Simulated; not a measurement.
# C2K6, r2SCAN: a self-consistent calculation at fixed positions

Program: an electronic-structure code (development build), plane waves with its own PAW datasets. The cell is a known structure type with other elements put in, at an estimated volume. It was generated, and needn't be a real material.

## Input

Lengths are in Å, energies in eV and positions fractional. Keys for the starting density, mixing and convergence are left out.

```yaml
crystal:
  lattice:
    - [5.497819, 0.0, 0.0]
    - [-2.74891, 4.761252, 0.0]
    - [0.0, 0.0, 9.719597]
  atoms:
    - { symbol: C, position: [0.3333, 0.6667, 0.25] }
    - { symbol: C, position: [0.6666, 0.3333, 0.75] }
    - { symbol: K, position: [0.0, 0.0, 0.25] }
    - { symbol: K, position: [0.0, 0.0, 0.75] }
    - { symbol: K, position: [0.3333, 0.6667, 0.583] }
    - { symbol: K, position: [0.6666, 0.3333, 0.083] }
    - { symbol: K, position: [0.3333, 0.6667, 0.917] }
    - { symbol: K, position: [0.6667, 0.3334, 0.417] }
kpoints:
  mp_grid: { grid: [4, 4, 2], shift: [0.0, 0.0, 0.5] }
magnetization:
  spin_polarized: false
scf:
  occupations: { method: fermi_dirac, width: 0.0434 }
  lower_state_search: "off"
hamiltonian:
  pseudopotentials: { kind: paw }
  xc: r2scan
basis:
  ecutwfc: 500
```

## Result

- Free energy: -9748.4735 eV per cell, -1218.5592 eV per atom (its zero depends on the PAW datasets)
- Energy extrapolated to zero smearing: -9748.4147 eV per cell
- Valence electrons: 62
- k-points at the start of the run: 16
- Spin: not polarised

Electrons near each atom are the smooth valence density's integral over a sphere (radii in Å: C 1.06, K 1.40). The spheres may overlap, only waves up to 11 Å⁻¹ are summed, and the values aren't ionic charges.

| Atom | Electrons |
|---|---|
| C 1 | 3.14 |
| C 2 | 3.14 |
| K 3 | 7.86 |
| K 4 | 7.86 |
| K 5 | 7.85 |
| K 6 | 7.85 |
| K 7 | 7.85 |
| K 8 | 7.85 |

Long-wave Fourier components of the smooth valence density, as its integral over the cell times exp(-iG·r), in electrons:

| h k l | d, Å | Re | Im |
|---|---|---|---|
| 0 0 2 | 4.860 | -7.22 | 0.00 |
| 0 1 0 | 4.761 | -3.60 | 0.00 |
| 1 -1 0 | 4.761 | -3.61 | -0.01 |
| 1 0 0 | 4.761 | -3.60 | 0.00 |
| 0 1 1 | 4.276 | -5.28 | 0.00 |
| 0 1 -1 | 4.276 | 5.29 | 0.00 |
| 1 -1 1 | 4.276 | -5.28 | 0.00 |
| 1 -1 -1 | 4.276 | 5.28 | 0.00 |
| 1 0 1 | 4.276 | 5.28 | 0.00 |
| 1 0 -1 | 4.276 | -5.29 | 0.00 |
| 0 1 2 | 3.401 | -14.1 | 0.00 |
| 0 1 -2 | 3.401 | -14.1 | 0.00 |
| 1 -1 2 | 3.401 | -14.1 | 0.00 |
| 1 -1 -2 | 3.401 | -14.1 | 0.00 |

This state isn't known to be the ground state.
